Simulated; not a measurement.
# H, a composed functional: a self-consistent calculation at fixed positions

Program: an electronic-structure code (development build), plane waves with its own PAW datasets. The system is an isolated atom, molecule or cluster in a periodic box.

## Input

Lengths are in Å, energies in eV and positions fractional. Keys for the starting density, mixing and convergence are left out.

```yaml
crystal:
  lattice:
    - [8.544769, 0.0, 0.0]
    - [0.0, 8.594771, 0.0]
    - [0.0, 0.0, 8.963191]
  atoms:
    - { symbol: H, position: [0.5, 0.5, 0.5], spin: 1.0 }
kpoints:
  mp_grid: { grid: [1, 1, 1], shift: [0, 0, 0] }
magnetization:
  spin_polarized: true
scf:
  occupations: { method: fermi_dirac }
hamiltonian:
  pseudopotentials: { kind: paw }
  xc:
    exchange: pbe
    correlation: pbe
    exx: [{ coeff: 0.177, omega: 0.71 }, { coeff: 0.106 }]
basis:
  ecutwfc: 420
```

## Result

- Free energy: -13.6177 eV per cell, -13.6177 eV per atom (its zero depends on the PAW datasets)
- Valence electrons: 1
- k-points at the start of the run: 1
- Spin: collinear
- Total spin moment of the cell: about 1.0 μB

Electrons near each atom are the smooth valence density's integral over a sphere (radii in Å: H 0.66). The spheres may overlap, only waves up to 11 Å⁻¹ are summed, and the values aren't ionic charges. The spin moments are the program's own, from other spheres that don't overlap.

| Atom | Electrons | Spin moment, μB |
|---|---|---|
| H 1 | 0.45 | 1.00 |

Long-wave Fourier components of the smooth valence density, as its integral over the cell times exp(-iG·r), in electrons:

| h k l | d, Å | Re | Im |
|---|---|---|---|
| 0 0 1 | 8.963 | -0.93 | 0.00 |
| 0 1 0 | 8.595 | -0.93 | 0.00 |
| 1 0 0 | 8.545 | -0.92 | 0.00 |
| 0 1 1 | 6.204 | 0.86 | 0.00 |
| 0 1 -1 | 6.204 | 0.86 | 0.00 |
| 1 0 1 | 6.185 | 0.86 | 0.00 |
| 1 0 -1 | 6.185 | 0.86 | 0.00 |
| 1 1 0 | 6.060 | 0.86 | 0.00 |
| 1 -1 0 | 6.060 | 0.86 | 0.00 |
| 1 1 1 | 5.020 | -0.80 | 0.00 |
| 1 1 -1 | 5.020 | -0.80 | 0.00 |
| 1 -1 1 | 5.020 | -0.80 | 0.00 |
| 1 -1 -1 | 5.020 | -0.80 | 0.00 |
| 0 0 2 | 4.482 | 0.76 | 0.00 |

This state isn't known to be the ground state.
